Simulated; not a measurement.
# Rh2Sb2, r2SCAN +U: a self-consistent calculation at fixed positions

Program: an electronic-structure code (development build), plane waves with its own PAW datasets. The cell is a known structure type with other elements put in, at an estimated volume. It was generated, and needn't be a real material.

## Input

Lengths are in Å, energies in eV and positions fractional. Keys for the starting density, mixing and convergence are left out.

```yaml
crystal:
  lattice:
    - [2.84306611, 2.84306611, 0.0]
    - [-2.84306611, 2.84306611, 0.0]
    - [0.0, 0.0, 5.68613222]
  atoms:
    - { symbol: Rh, position: [0.0, 0.0, 0.0], spin: 4.0 }
    - { symbol: Rh, position: [0.5, 0.5, 0.5], spin: -4.0 }
    - { symbol: Sb, position: [0.0, 0.0, 0.5] }
    - { symbol: Sb, position: [0.5, 0.5, 0.0] }
kpoints:
  mp_grid: { grid: [5, 5, 3], shift: [0.0, 0.0, 0.5] }
magnetization:
  spin_polarized: true
scf:
  occupations: { method: fermi_dirac }
hamiltonian:
  pseudopotentials: { kind: paw }
  xc: r2scan
  hubbard:
    projectors: all-electron-ortho-atomic
    sites: [{ species: Rh, l: d, u_eff: 1.45 }]
basis:
  ecutwfc: 500
```

## Result

- Free energy: -25827.0535 eV per cell, -6456.7634 eV per atom (its zero depends on the PAW datasets)
- Energy extrapolated to zero smearing: -25827.0185 eV per cell
- Valence electrons: 64
- k-points at the start of the run: 12
- Spin: collinear
- Total spin moment of the cell: about 0.0 μB

Electrons near each atom are the smooth valence density's integral over a sphere (radii in Å: Rh 1.40, Sb 1.40). The spheres may overlap, only waves up to 11 Å⁻¹ are summed, and the values aren't ionic charges. The spin moments are the program's own, from other spheres that don't overlap.

| Atom | Electrons | Spin moment, μB |
|---|---|---|
| Rh 1 | 16.12 | 0.27 |
| Rh 2 | 16.12 | -0.27 |
| Sb 3 | 13.00 | 0.00 |
| Sb 4 | 13.00 | 0.00 |

Long-wave Fourier components of the smooth valence density, as its integral over the cell times exp(-iG·r), in electrons:

| h k l | d, Å | Re | Im |
|---|---|---|---|
| 0 1 1 | 3.283 | 4.14 | 0.00 |
| 0 1 -1 | 3.283 | 4.14 | 0.00 |
| 1 0 1 | 3.283 | 4.14 | 0.00 |
| 1 0 -1 | 3.283 | 4.14 | 0.00 |
| 0 0 2 | 2.843 | 37.3 | 0.00 |
| 1 1 0 | 2.843 | 37.3 | 0.00 |
| 1 -1 0 | 2.843 | 37.3 | 0.00 |
| 2 0 0 | 2.010 | 25.3 | 0.00 |
| 0 2 0 | 2.010 | 25.3 | 0.00 |
| 1 1 2 | 2.010 | 25.3 | 0.00 |
| 1 1 -2 | 2.010 | 25.3 | 0.00 |
| 1 -1 2 | 2.010 | 25.3 | 0.00 |
| 1 -1 -2 | 2.010 | 25.3 | 0.00 |
| 0 1 3 | 1.714 | 0.59 | 0.00 |

This state isn't known to be the ground state.
